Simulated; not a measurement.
# MnAl15P16, r2SCAN: a self-consistent calculation at fixed positions

Program: an electronic-structure code (development build), plane waves with its own PAW datasets. The cell is a crystal's, with a point defect. It was generated, and needn't be a real material.

## Input

Lengths are in Å, energies in eV and positions fractional. Keys for the starting density, mixing and convergence are left out.

```yaml
crystal:
  lattice:
    - [-5.53250695, 5.53250695, 5.53250695]
    - [5.53250695, -5.53250695, 5.53250695]
    - [5.53250695, 5.53250695, -5.53250695]
  atoms:
    - { symbol: Mn, position: [0.0, 0.0, 0.0], spin: 4.0 }
    - { symbol: Al, position: [0.0, 0.25, 0.75] }
    - { symbol: Al, position: [0.0, 0.5, 0.5] }
    - { symbol: Al, position: [0.0, 0.75, 0.25] }
    - { symbol: Al, position: [0.25, 0.0, 0.75] }
    - { symbol: Al, position: [0.25, 0.25, 0.5] }
    - { symbol: Al, position: [0.25, 0.5, 0.25] }
    - { symbol: Al, position: [0.25, 0.75, 0.0] }
    - { symbol: Al, position: [0.5, 0.0, 0.5] }
    - { symbol: Al, position: [0.5, 0.25, 0.25] }
    - { symbol: Al, position: [0.5, 0.5, 0.0] }
    - { symbol: Al, position: [0.5, 0.75, 0.75] }
    - { symbol: Al, position: [0.75, 0.0, 0.25] }
    - { symbol: Al, position: [0.75, 0.25, 0.0] }
    - { symbol: Al, position: [0.75, 0.5, 0.75] }
    - { symbol: Al, position: [0.75, 0.75, 0.5] }
    - { symbol: P, position: [0.261138464, 0.261138464, 0.261138464] }
    - { symbol: P, position: [0.25, 0.5, 0.0] }
    - { symbol: P, position: [0.25, 0.75, 0.75] }
    - { symbol: P, position: [0.25, 0.0, 0.5] }
    - { symbol: P, position: [0.5, 0.25, 0.0] }
    - { symbol: P, position: [0.5, 0.5, 0.75] }
    - { symbol: P, position: [0.5, 0.75, 0.5] }
    - { symbol: P, position: [0.5, 0.0, 0.25] }
    - { symbol: P, position: [0.75, 0.25, 0.75] }
    - { symbol: P, position: [0.75, 0.5, 0.5] }
    - { symbol: P, position: [0.75, 0.75, 0.25] }
    - { symbol: P, position: [0.738861536, 0.0, 0.0] }
    - { symbol: P, position: [0.0, 0.25, 0.5] }
    - { symbol: P, position: [0.0, 0.5, 0.25] }
    - { symbol: P, position: [0.0, 0.738861536, 0.0] }
    - { symbol: P, position: [0.0, 0.0, 0.738861536] }
kpoints:
  mp_grid: { grid: [3, 3, 3], shift: [0.5, 0.5, 0.5] }
magnetization:
  spin_polarized: true
scf:
  occupations: { method: fermi_dirac, width: 0.0601 }
hamiltonian:
  pseudopotentials: { kind: paw }
  xc: r2scan
basis:
  ecutwfc: 500
```

## Result

- Free energy: -24178.7900 eV per cell, -755.5872 eV per atom (its zero depends on the PAW datasets)
- Energy extrapolated to zero smearing: -24178.7597 eV per cell
- Valence electrons: 140
- k-points at the start of the run: 4
- Spin: collinear
- Total spin moment of the cell: about 4.0 μB

Electrons near each atom are the smooth valence density's integral over a sphere (radii in Å: Mn 1.40, Al 1.40, P 1.39). The spheres may overlap, only waves up to 11 Å⁻¹ are summed, and the values aren't ionic charges. The spin moments are the program's own, from other spheres that don't overlap.

| Atom | Electrons | Spin moment, μB |
|---|---|---|
| Mn 1 | 14.03 | 4.02 |
| Al 2 | 2.24 | 0.00 |
| Al 3 | 2.22 | 0.00 |
| Al 4 | 2.24 | 0.00 |
| Al 5 | 2.24 | 0.00 |
| Al 6 | 2.24 | 0.00 |
| Al 7 | 2.24 | 0.00 |
| Al 8 | 2.24 | 0.00 |
| Al 9 | 2.22 | 0.00 |
| Al 10 | 2.24 | 0.00 |
| Al 11 | 2.22 | 0.00 |
| Al 12 | 2.24 | 0.00 |
| Al 13 | 2.24 | 0.00 |
| Al 14 | 2.24 | 0.00 |
| Al 15 | 2.24 | 0.00 |
| Al 16 | 2.24 | 0.00 |
| P 17 | 4.73 | -0.06 |
| P 18 | 4.74 | -0.01 |
| P 19 | 4.74 | -0.01 |
| P 20 | 4.74 | -0.01 |
| P 21 | 4.74 | -0.01 |
| P 22 | 4.74 | -0.01 |
| P 23 | 4.74 | -0.01 |
| P 24 | 4.74 | -0.01 |
| P 25 | 4.74 | -0.01 |
| P 26 | 4.74 | -0.01 |
| P 27 | 4.74 | -0.01 |
| P 28 | 4.73 | -0.06 |
| P 29 | 4.74 | -0.01 |
| P 30 | 4.74 | -0.01 |
| P 31 | 4.73 | -0.06 |
| P 32 | 4.73 | -0.06 |

Long-wave Fourier components of the smooth valence density, as its integral over the cell times exp(-iG·r), in electrons:

| h k l | d, Å | Re | Im |
|---|---|---|---|
| 1 0 -1 | 7.824 | 11.1 | 0.00 |
| 1 -1 0 | 7.824 | 11.1 | 0.00 |
| 0 0 1 | 7.824 | 11.1 | 0.00 |
| 0 1 0 | 7.824 | 11.1 | 0.00 |
| 0 1 -1 | 7.824 | 11.1 | 0.00 |
| 1 0 0 | 7.824 | 11.1 | 0.00 |
| 1 1 -1 | 5.532 | 10.3 | 0.00 |
| 1 -1 1 | 5.532 | 10.3 | 0.00 |
| 1 -1 -1 | 5.532 | 10.3 | 0.00 |
| 2 -1 -1 | 4.517 | 10.6 | -0.46 |
| 0 1 1 | 4.517 | 10.6 | 0.46 |
| 0 1 -2 | 4.517 | 10.6 | 0.46 |
| 0 2 -1 | 4.517 | 10.6 | -0.46 |
| 1 0 1 | 4.517 | 10.6 | 0.46 |

This state isn't known to be the ground state.
